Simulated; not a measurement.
# Pd8Cl16, r2SCAN: a self-consistent calculation at fixed positions

Program: an electronic-structure code (development build), plane waves with its own PAW datasets. The cell is a crystal's, with a point defect. It was generated, and needn't be a real material. It carries a charge of -1 e.

## Input

Lengths are in Å, energies in eV and positions fractional. Keys for the starting density, mixing and convergence are left out.

```yaml
crystal:
  lattice:
    - [7.518482, -0.049757, 0.040651]
    - [-0.043619, 6.639488, -0.075282]
    - [0.058682, -0.123967, 11.072938]
  atoms:
    - { symbol: Pd, position: [0.994877, 0.262448, 0.988085] }
    - { symbol: Pd, position: [0.999834, 0.751985, 0.003495] }
    - { symbol: Pd, position: [0.500563, 0.744529, 0.008679] }
    - { symbol: Pd, position: [0.507641, 0.260718, 0.00351] }
    - { symbol: Pd, position: [0.238028, 0.494929, 0.501187] }
    - { symbol: Pd, position: [0.260297, 0.007654, 0.49681] }
    - { symbol: Pd, position: [0.75247, 0.014527, 0.492775] }
    - { symbol: Cl, position: [0.749525, 0.492317, 0.495609] }
    - { symbol: Cl, position: [0.084836, 0.480572, 0.134276] }
    - { symbol: Cl, position: [0.080544, 0.993498, 0.127976] }
    - { symbol: Cl, position: [0.591536, 0.008361, 0.122664] }
    - { symbol: Cl, position: [0.591936, 0.514156, 0.12374] }
    - { symbol: Cl, position: [0.16703, 0.229915, 0.636364] }
    - { symbol: Cl, position: [0.178221, 0.730335, 0.632336] }
    - { symbol: Cl, position: [0.661934, 0.757598, 0.629356] }
    - { symbol: Pd, position: [0.673434, 0.241617, 0.623359] }
    - { symbol: Cl, position: [0.329061, 0.743939, 0.355134] }
    - { symbol: Cl, position: [0.327549, 0.242815, 0.365615] }
    - { symbol: Cl, position: [0.832086, 0.247799, 0.363237] }
    - { symbol: Cl, position: [0.839896, 0.764252, 0.363496] }
    - { symbol: Cl, position: [0.42369, 0.515453, 0.870347] }
    - { symbol: Cl, position: [0.414292, 0.994935, 0.872562] }
    - { symbol: Cl, position: [0.906078, 0.999467, 0.864098] }
    - { symbol: Cl, position: [0.894019, 0.500967, 0.869042] }
kpoints:
  mp_grid: { grid: [3, 3, 2], shift: [0.5, 0.0, 0.5] }
magnetization:
  spin_polarized: false
scf:
  occupations: { method: fermi_dirac }
  lower_state_search: "off"
hamiltonian:
  pseudopotentials: { kind: paw }
  xc: r2scan
total_charge: -1
basis:
  ecutwfc: 500
```

## Result

- Free energy: -73224.3379 eV per cell, -3051.0141 eV per atom (its zero depends on the PAW datasets)
- Energy extrapolated to zero smearing: -73224.2059 eV per cell
- Valence electrons: 257
- k-points at the start of the run: 9
- Spin: not polarised

Electrons near each atom are the smooth valence density's integral over a sphere (radii in Å: Pd 1.40, Cl 1.28). The spheres may overlap, only waves up to 11 Å⁻¹ are summed, and the values aren't ionic charges.

| Atom | Electrons |
|---|---|
| Pd 1 | 17.46 |
| Pd 2 | 17.41 |
| Pd 3 | 17.69 |
| Pd 4 | 17.49 |
| Pd 5 | 17.45 |
| Pd 6 | 17.45 |
| Pd 7 | 17.79 |
| Cl 8 | 6.28 |
| Cl 9 | 6.28 |
| Cl 10 | 6.32 |
| Cl 11 | 6.36 |
| Cl 12 | 6.46 |
| Cl 13 | 6.30 |
| Cl 14 | 6.34 |
| Cl 15 | 6.20 |
| Pd 16 | 17.47 |
| Cl 17 | 6.22 |
| Cl 18 | 6.35 |
| Cl 19 | 6.28 |
| Cl 20 | 6.31 |
| Cl 21 | 6.34 |
| Cl 22 | 6.26 |
| Cl 23 | 6.27 |
| Cl 24 | 6.33 |

Long-wave Fourier components of the smooth valence density, as the integral over the cell of the density times exp(-iG·r), in electrons:

| h k l | d, Å | Re | Im |
|---|---|---|---|
| 0 0 1 | 11.070 | 4.26 | 5.41 |
| 1 0 0 | 7.518 | -4.53 | 1.63 |
| 0 1 0 | 6.638 | 9.46 | -12.5 |
| 1 0 1 | 6.250 | -4.10 | 3.62 |
| 1 0 -1 | 6.189 | 8.36 | 8.53 |
| 0 1 -1 | 5.750 | -22.0 | 11.4 |
| 0 1 1 | 5.637 | -5.25 | 10.3 |
| 0 0 2 | 5.535 | 107 | -8.77 |
| 1 -1 0 | 5.008 | -11.6 | 7.62 |
| 1 1 0 | 4.944 | 9.52 | 13.5 |
| 1 -1 1 | 4.604 | 10.1 | -13.7 |
| 1 1 -1 | 4.531 | -1.79 | -20.7 |
| 1 -1 -1 | 4.523 | 6.62 | -0.93 |
| 1 1 1 | 4.498 | -4.03 | -8.81 |

This state isn't known to be the ground state.
